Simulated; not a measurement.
# BiNAu, a composed functional: a self-consistent calculation at fixed positions

Program: an electronic-structure code (development build), plane waves with its own PAW datasets. The cell is a known structure type with other elements put in, then strained and with its atoms displaced. It was generated, and needn't be a real material.

## Input

Lengths are in Å, energies in eV and positions fractional. Keys for the starting density, mixing and convergence are left out.

```yaml
crystal:
  lattice:
    - [0.000146, 3.11503, 3.120901]
    - [3.106211, 0.005104, 3.115943]
    - [3.106501, 3.110363, 0.004814]
  atoms:
    - { symbol: Bi, position: [0.036104, 0.013606, 0.968644] }
    - { symbol: "N", position: [0.50185, 0.509985, 0.499758] }
    - { symbol: Au, position: [0.271775, 0.221966, 0.216231] }
kpoints:
  mp_grid: { grid: [5, 5, 5], shift: [0.0, 0.5, 0.5] }
magnetization:
  spin_polarized: false
scf:
  occupations: { method: fermi_dirac }
  lower_state_search: "off"
hamiltonian:
  pseudopotentials: { kind: paw }
  xc: { exchange: { b88: 0.49, slater: 0.51 }, correlation: lda }
basis:
  ecutwfc: 420
```

## Result

- Free energy: -25756.3528 eV per cell, -8585.4509 eV per atom (its zero depends on the PAW datasets)
- Energy extrapolated to zero smearing: -25756.3344 eV per cell
- Valence electrons: 39
- k-points at the start of the run: 63
- Spin: not polarised

Electrons near each atom are the smooth valence density's integral over a sphere (radii in Å: Bi 1.40, N 1.02, Au 1.40). The spheres may overlap, only waves up to 11 Å⁻¹ are summed, and the values aren't ionic charges.

| Atom | Electrons |
|---|---|
| Bi 1 | 12.89 |
| N 2 | 4.33 |
| Au 3 | 17.99 |

Long-wave Fourier components of the smooth valence density, as its integral over the cell times exp(-iG·r), in electrons:

| h k l | d, Å | Re | Im |
|---|---|---|---|
| 1 1 1 | 3.596 | 2.08 | 12.2 |
| 1 0 0 | 3.596 | 3.43 | -15.3 |
| 0 0 1 | 3.588 | 8.10 | -11.3 |
| 0 1 0 | 3.588 | 7.78 | -13.8 |
| 1 1 0 | 3.116 | -0.84 | -3.24 |
| 1 0 1 | 3.110 | -0.42 | -1.19 |
| 0 1 1 | 3.106 | 0.39 | -3.85 |
| 2 1 1 | 2.205 | 15.3 | -0.97 |
| 1 0 -1 | 2.200 | 14.7 | -4.98 |
| 1 2 1 | 2.200 | 14.8 | 2.09 |
| 1 1 2 | 2.198 | 14.7 | 3.95 |
| 0 1 -1 | 2.198 | 15.5 | -1.89 |
| 1 -1 0 | 2.198 | 15.2 | -3.15 |
| 2 2 1 | 1.880 | 3.70 | -7.38 |

This state isn't known to be the ground state.
